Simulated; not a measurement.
# Au10K2, PBEsol: a self-consistent calculation at fixed positions

Program: an electronic-structure code (development build), plane waves with its own PAW datasets. The cell is strained, with displaced atoms. It was generated, and needn't be a real material.

## Input

Lengths are in Å, energies in eV and positions fractional. Keys for the starting density, mixing and convergence are left out.

```yaml
crystal:
  lattice:
    - [2.80977, 4.90213, 0.077031]
    - [-2.903013, 4.955964, -0.04357]
    - [0.190943, 0.030587, 9.070621]
  atoms:
    - { symbol: Au, position: [0.490714, 0.540087, 0.239243] }
    - { symbol: Au, position: [0.534967, 0.526884, 0.776418] }
    - { symbol: Au, position: [0.491854, 0.007669, 0.227444] }
    - { symbol: Au, position: [0.52009, 0.986545, 0.749043] }
    - { symbol: Au, position: [0.976611, 0.549531, 0.245672] }
    - { symbol: Au, position: [0.958757, 0.480662, 0.750071] }
    - { symbol: Au, position: [0.346146, 0.277255, 0.990865] }
    - { symbol: Au, position: [0.311035, 0.349583, 0.528723] }
    - { symbol: Au, position: [0.649735, 0.717315, 0.985234] }
    - { symbol: Au, position: [0.620784, 0.687543, 0.47978] }
    - { symbol: K, position: [0.00652, 0.956555, 0.993892] }
    - { symbol: K, position: [0.024063, 0.982142, 0.497393] }
kpoints:
  mp_grid: { grid: [4, 4, 2], shift: [0.5, 0.5, 0.5] }
magnetization:
  spin_polarized: false
scf:
  occupations: { method: fermi_dirac }
  lower_state_search: "off"
hamiltonian:
  pseudopotentials: { kind: paw }
  xc: pbesol
basis:
  ecutwfc: 420
```

## Result

- Free energy: -133101.4669 eV per cell, -11091.7889 eV per atom (its zero depends on the PAW datasets)
- Energy extrapolated to zero smearing: -133101.4111 eV per cell
- Valence electrons: 208
- k-points at the start of the run: 16
- Spin: not polarised

Electrons near each atom are the smooth valence density's integral over a sphere (radii in Å: Au 1.40, K 1.40). The spheres may overlap, only waves up to 11 Å⁻¹ are summed, and the values aren't ionic charges.

| Atom | Electrons |
|---|---|
| Au 1 | 17.87 |
| Au 2 | 18.22 |
| Au 3 | 17.96 |
| Au 4 | 18.02 |
| Au 5 | 17.84 |
| Au 6 | 18.18 |
| Au 7 | 17.93 |
| Au 8 | 17.78 |
| Au 9 | 18.18 |
| Au 10 | 17.88 |
| K 11 | 7.91 |
| K 12 | 7.89 |

Long-wave Fourier components of the smooth valence density, as its integral over the cell times exp(-iG·r), in electrons:

| h k l | d, Å | Re | Im |
|---|---|---|---|
| 0 0 1 | 9.064 | 7.40 | 3.78 |
| 0 1 0 | 4.981 | -37.5 | 14.4 |
| 1 1 0 | 4.928 | -53.5 | -12.3 |
| 1 0 0 | 4.899 | -53.0 | 4.62 |
| 0 0 2 | 4.532 | -17.1 | 1.38 |
| 0 1 -1 | 4.428 | -2.32 | 1.50 |
| 1 0 1 | 4.384 | -10.9 | 3.66 |
| 1 1 1 | 4.343 | -0.43 | -0.93 |
| 1 1 -1 | 4.316 | -13.1 | 3.91 |
| 0 1 1 | 4.306 | 15.6 | -1.92 |
| 1 0 -1 | 4.240 | -0.93 | 4.93 |
| 0 1 -2 | 3.409 | 26.6 | -0.19 |
| 1 0 2 | 3.395 | -0.91 | -13.7 |
| 1 1 2 | 3.348 | 17.3 | 14.2 |

This state isn't known to be the ground state.
